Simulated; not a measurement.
# Fe2O2, PBEsol +U: a self-consistent calculation at fixed positions

Program: an electronic-structure code (development build), plane waves with its own PAW datasets. The cell is a known structure type with other elements put in, at an estimated volume. It was generated, and needn't be a real material.

## Input

Lengths are in Å, energies in eV and positions fractional. Keys for the starting density, mixing and convergence are left out.

```yaml
crystal:
  lattice:
    - [2.20515213, 2.20515213, 0.0]
    - [-2.20515213, 2.20515213, 0.0]
    - [0.0, 0.0, 4.41030427]
  atoms:
    - { symbol: Fe, position: [0.0, 0.0, 0.0], spin: 4.0 }
    - { symbol: Fe, position: [0.5, 0.5, 0.5], spin: 4.0 }
    - { symbol: O, position: [0.0, 0.0, 0.5] }
    - { symbol: O, position: [0.5, 0.5, 0.0] }
kpoints:
  mp_grid: { grid: [6, 6, 4], shift: [0.5, 0.5, 0.5] }
magnetization:
  spin_polarized: true
scf:
  occupations: { method: fermi_dirac }
hamiltonian:
  pseudopotentials: { kind: paw }
  xc: pbesol
  hubbard:
    projectors: all-electron-ortho-atomic
    sites: [{ species: Fe, l: d, u_eff: 6.0 }]
basis:
  ecutwfc: 420
```

## Result

- Free energy: -10014.5722 eV per cell, -2503.6431 eV per atom (its zero depends on the PAW datasets)
- Energy extrapolated to zero smearing: -10014.5722 eV per cell
- Valence electrons: 44
- k-points at the start of the run: 72 (the crystal's symmetry wasn't imposed)
- Spin: collinear
- Total spin moment of the cell: about 8.0 μB

Electrons near each atom are the smooth valence density's integral over a sphere (radii in Å: Fe 1.40, O 0.95). The spheres may overlap, only waves up to 11 Å⁻¹ are summed, and the values aren't ionic charges. The spin moments are the program's own, from other spheres that don't overlap.

| Atom | Electrons | Spin moment, μB |
|---|---|---|
| Fe 1 | 15.28 | 3.54 |
| Fe 2 | 15.28 | 3.54 |
| O 3 | 5.67 | 0.15 |
| O 4 | 5.67 | 0.15 |

Long-wave Fourier components of the smooth valence density, as its integral over the cell times exp(-iG·r), in electrons:

| h k l | d, Å | Re | Im |
|---|---|---|---|
| 0 1 1 | 2.546 | 12.5 | 0.00 |
| 0 1 -1 | 2.546 | 12.5 | 0.00 |
| 1 0 1 | 2.546 | 12.4 | 0.00 |
| 1 0 -1 | 2.546 | 12.6 | 0.00 |
| 0 0 2 | 2.205 | 25.2 | 0.00 |
| 1 1 0 | 2.205 | 25.2 | 0.00 |
| 1 -1 0 | 2.205 | 25.2 | 0.00 |
| 1 1 -1 | 1.972 | 0.26 | 0.00 |
| 1 -1 -1 | 1.972 | -0.26 | 0.00 |
| 0 1 2 | 1.800 | -0.17 | 0.00 |
| 0 1 -2 | 1.800 | 0.17 | 0.00 |
| 1 1 2 | 1.559 | 16.4 | 0.00 |
| 1 1 -2 | 1.559 | 16.8 | 0.00 |
| 1 -1 2 | 1.559 | 16.4 | 0.00 |

This state isn't known to be the ground state.
